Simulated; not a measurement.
# O2Rb2H2, PBE: a self-consistent calculation at fixed positions

Program: an electronic-structure code (development build), plane waves with its own PAW datasets. The cell is a known structure type with other elements put in, at an estimated volume. It was generated, and needn't be a real material.

## Input

Lengths are in Å, energies in eV and positions fractional. Keys for the starting density, mixing and convergence are left out.

```yaml
crystal:
  lattice:
    - [4.022424, 0.0, 0.0]
    - [0.0, 4.015396, 0.0]
    - [1.611254, 0.0, 6.686301]
  atoms:
    - { symbol: O, position: [0.937, 0.25, 0.227] }
    - { symbol: O, position: [0.063, 0.75, 0.773] }
    - { symbol: Rb, position: [0.491, 0.25, 0.829] }
    - { symbol: Rb, position: [0.509, 0.75, 0.171] }
    - { symbol: H, position: [0.668, 0.25, 0.386] }
    - { symbol: H, position: [0.332, 0.75, 0.614] }
kpoints:
  mp_grid: { grid: [5, 5, 3], shift: [0.5, 0.0, 0.0] }
magnetization:
  spin_polarized: false
scf:
  occupations: { method: fermi_dirac }
  lower_state_search: "off"
hamiltonian:
  pseudopotentials: { kind: paw }
  xc: pbe
basis:
  ecutwfc: 420
```

## Result

- Free energy: -7699.8577 eV per cell, -1283.3096 eV per atom (its zero depends on the PAW datasets)
- Energy extrapolated to zero smearing: -7699.8576 eV per cell
- Valence electrons: 32
- k-points at the start of the run: 24
- Spin: not polarised

Electrons near each atom are the smooth valence density's integral over a sphere (radii in Å: O 0.95, Rb 1.40, H 0.66). The spheres may overlap, only waves up to 11 Å⁻¹ are summed, and the values aren't ionic charges.

| Atom | Electrons |
|---|---|
| O 1 | 5.48 |
| O 2 | 5.48 |
| Rb 3 | 7.51 |
| Rb 4 | 7.51 |
| H 5 | 0.56 |
| H 6 | 0.56 |

Long-wave Fourier components of the smooth valence density, as its integral over the cell times exp(-iG·r), in electrons:

| h k l | d, Å | Re | Im |
|---|---|---|---|
| 0 0 1 | 6.686 | 7.48 | 0.00 |
| 1 0 0 | 3.910 | -1.82 | 0.00 |
| 1 0 1 | 3.784 | 1.86 | 0.00 |
| 0 1 1 | 3.442 | -1.90 | 0.00 |
| 0 1 -1 | 3.442 | 1.90 | 0.00 |
| 0 0 2 | 3.343 | -14.5 | 0.00 |
| 1 0 -1 | 3.076 | -7.24 | 0.00 |
| 1 0 2 | 2.898 | -2.94 | 0.00 |
| 1 1 0 | 2.801 | 3.81 | 0.00 |
| 1 -1 0 | 2.801 | -3.81 | 0.00 |
| 1 1 1 | 2.754 | -14.1 | 0.00 |
| 1 -1 1 | 2.754 | 14.1 | 0.00 |
| 0 1 2 | 2.569 | 4.25 | 0.00 |
| 0 1 -2 | 2.569 | -4.25 | 0.00 |

This state isn't known to be the ground state.
